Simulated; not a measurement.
# Br8Ba4, PBEsol: a self-consistent calculation at fixed positions

Program: an electronic-structure code (development build), plane waves with its own PAW datasets. The cell matches entry 1527183 of the Crystallography Open Database, at 1.011 times its volume per atom.

## Input

Lengths are in Å, energies in eV and positions fractional. Keys for the starting density, mixing and convergence are left out.

```yaml
crystal:
  lattice:
    - [8.30622612, 0.0, 0.0]
    - [0.0, 4.97410061, 0.0]
    - [0.0, 0.0, 9.95522678]
  atoms:
    - { symbol: Br, position: [0.0284, 0.25, 0.8401] }
    - { symbol: Br, position: [0.4716, 0.75, 0.3401] }
    - { symbol: Br, position: [0.5284, 0.25, 0.6599] }
    - { symbol: Br, position: [0.9716, 0.75, 0.1599] }
    - { symbol: Ba, position: [0.2447, 0.25, 0.1149] }
    - { symbol: Ba, position: [0.2553, 0.75, 0.6149] }
    - { symbol: Ba, position: [0.7447, 0.25, 0.3851] }
    - { symbol: Ba, position: [0.7553, 0.75, 0.8851] }
    - { symbol: Br, position: [0.1422, 0.25, 0.4272] }
    - { symbol: Br, position: [0.3578, 0.75, 0.9272] }
    - { symbol: Br, position: [0.6422, 0.25, 0.0728] }
    - { symbol: Br, position: [0.8578, 0.75, 0.5728] }
kpoints:
  mp_grid: { grid: [2, 4, 2], shift: [0.5, 0.0, 0.0] }
magnetization:
  spin_polarized: false
scf:
  occupations: { method: fermi_dirac }
  lower_state_search: "off"
hamiltonian:
  pseudopotentials: { kind: paw }
  xc: pbesol
basis:
  ecutwfc: 420
```

## Result

- Free energy: -45369.1381 eV per cell, -3780.7615 eV per atom (its zero depends on the PAW datasets)
- Energy extrapolated to zero smearing: -45369.1381 eV per cell
- Valence electrons: 96
- k-points at the start of the run: 6
- Spin: not polarised

Electrons near each atom are the smooth valence density's integral over a sphere (radii in Å: Br 1.40, Ba 1.40). The spheres may overlap, only waves up to 11 Å⁻¹ are summed, and the values aren't ionic charges.

| Atom | Electrons |
|---|---|
| Br 1 | 6.07 |
| Br 2 | 6.07 |
| Br 3 | 6.07 |
| Br 4 | 6.07 |
| Ba 5 | 7.31 |
| Ba 6 | 7.31 |
| Ba 7 | 7.31 |
| Ba 8 | 7.31 |
| Br 9 | 6.12 |
| Br 10 | 6.12 |
| Br 11 | 6.12 |
| Br 12 | 6.12 |

Long-wave Fourier components of the smooth valence density, as its integral over the cell times exp(-iG·r), in electrons:

| h k l | d, Å | Re | Im |
|---|---|---|---|
| 1 0 1 | 6.378 | -0.05 | 0.00 |
| 1 0 -1 | 6.378 | -0.05 | 0.00 |
| 0 0 2 | 4.978 | 7.19 | 0.00 |
| 0 1 1 | 4.450 | -7.42 | 0.00 |
| 0 1 -1 | 4.450 | 7.42 | 0.00 |
| 1 0 2 | 4.270 | -7.41 | 0.00 |
| 1 0 -2 | 4.270 | 7.41 | 0.00 |
| 2 0 0 | 4.153 | -8.35 | 0.00 |
| 1 1 1 | 3.922 | -4.86 | 0.00 |
| 1 1 -1 | 3.922 | -4.86 | 0.00 |
| 1 -1 1 | 3.922 | 4.86 | 0.00 |
| 1 -1 -1 | 3.922 | 4.86 | 0.00 |
| 2 0 1 | 3.833 | -3.25 | 0.00 |
| 2 0 -1 | 3.833 | 3.25 | 0.00 |

This state isn't known to be the ground state.
